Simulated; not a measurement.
# Th2Ir4, PBE: a self-consistent calculation at fixed positions

Program: an electronic-structure code (development build), plane waves with its own PAW datasets. The cell is a known structure type with other elements put in, then strained and with its atoms displaced. It was generated, and needn't be a real material.

## Input

Lengths are in Å, energies in eV and positions fractional. Keys for the starting density, mixing and convergence are left out.

```yaml
crystal:
  lattice:
    - [-0.049313, 3.91237, 3.868344]
    - [3.824509, -0.007224, 3.826255]
    - [3.823667, 3.869439, -0.006382]
  atoms:
    - { symbol: Th, position: [0.976289, 0.002776, 0.011222] }
    - { symbol: Th, position: [0.255958, 0.243507, 0.266758] }
    - { symbol: Ir, position: [0.62693, 0.616667, 0.637605] }
    - { symbol: Ir, position: [0.127232, 0.642431, 0.612299] }
    - { symbol: Ir, position: [0.659513, 0.588, 0.126795] }
    - { symbol: Ir, position: [0.621627, 0.132689, 0.610953] }
kpoints:
  mp_grid: { grid: [4, 4, 4], shift: [0.0, 0.0, 0.5] }
magnetization:
  spin_polarized: false
scf:
  occupations: { method: fermi_dirac }
  lower_state_search: "off"
hamiltonian:
  pseudopotentials: { kind: paw }
  xc: pbe
basis:
  ecutwfc: 420
```

## Result

- Free energy: -74213.2630 eV per cell, -12368.8772 eV per atom (its zero depends on the PAW datasets)
- Energy extrapolated to zero smearing: -74213.1721 eV per cell
- Valence electrons: 92
- k-points at the start of the run: 32
- Spin: not polarised

Electrons near each atom are the smooth valence density's integral over a sphere (radii in Å: Th 1.40, Ir 1.40). The spheres may overlap, only waves up to 11 Å⁻¹ are summed, and the values aren't ionic charges.

| Atom | Electrons |
|---|---|
| Th 1 | 8.69 |
| Th 2 | 8.68 |
| Ir 3 | 16.08 |
| Ir 4 | 16.06 |
| Ir 5 | 16.12 |
| Ir 6 | 16.11 |

Long-wave Fourier components of the smooth valence density, as its integral over the cell times exp(-iG·r), in electrons:

| h k l | d, Å | Re | Im |
|---|---|---|---|
| 1 0 0 | 4.514 | -10.1 | 14.4 |
| 0 1 0 | 4.449 | -13.2 | 9.23 |
| 0 0 1 | 4.448 | -13.3 | 10.3 |
| 1 1 1 | 4.438 | -10.4 | -11.9 |
| 1 0 1 | 3.894 | 2.24 | 1.10 |
| 1 1 0 | 3.850 | 2.48 | 0.67 |
| 0 1 1 | 3.848 | -3.88 | -0.45 |
| 1 -1 0 | 2.755 | 5.21 | -5.78 |
| 2 1 1 | 2.750 | 5.80 | 0.06 |
| 1 0 -1 | 2.739 | 6.15 | 3.64 |
| 0 1 -1 | 2.725 | 6.04 | -0.86 |
| 1 1 2 | 2.720 | 5.83 | 2.12 |
| 1 2 1 | 2.705 | 5.50 | 0.42 |
| 2 0 1 | 2.360 | 10.7 | 16.2 |

This state isn't known to be the ground state.
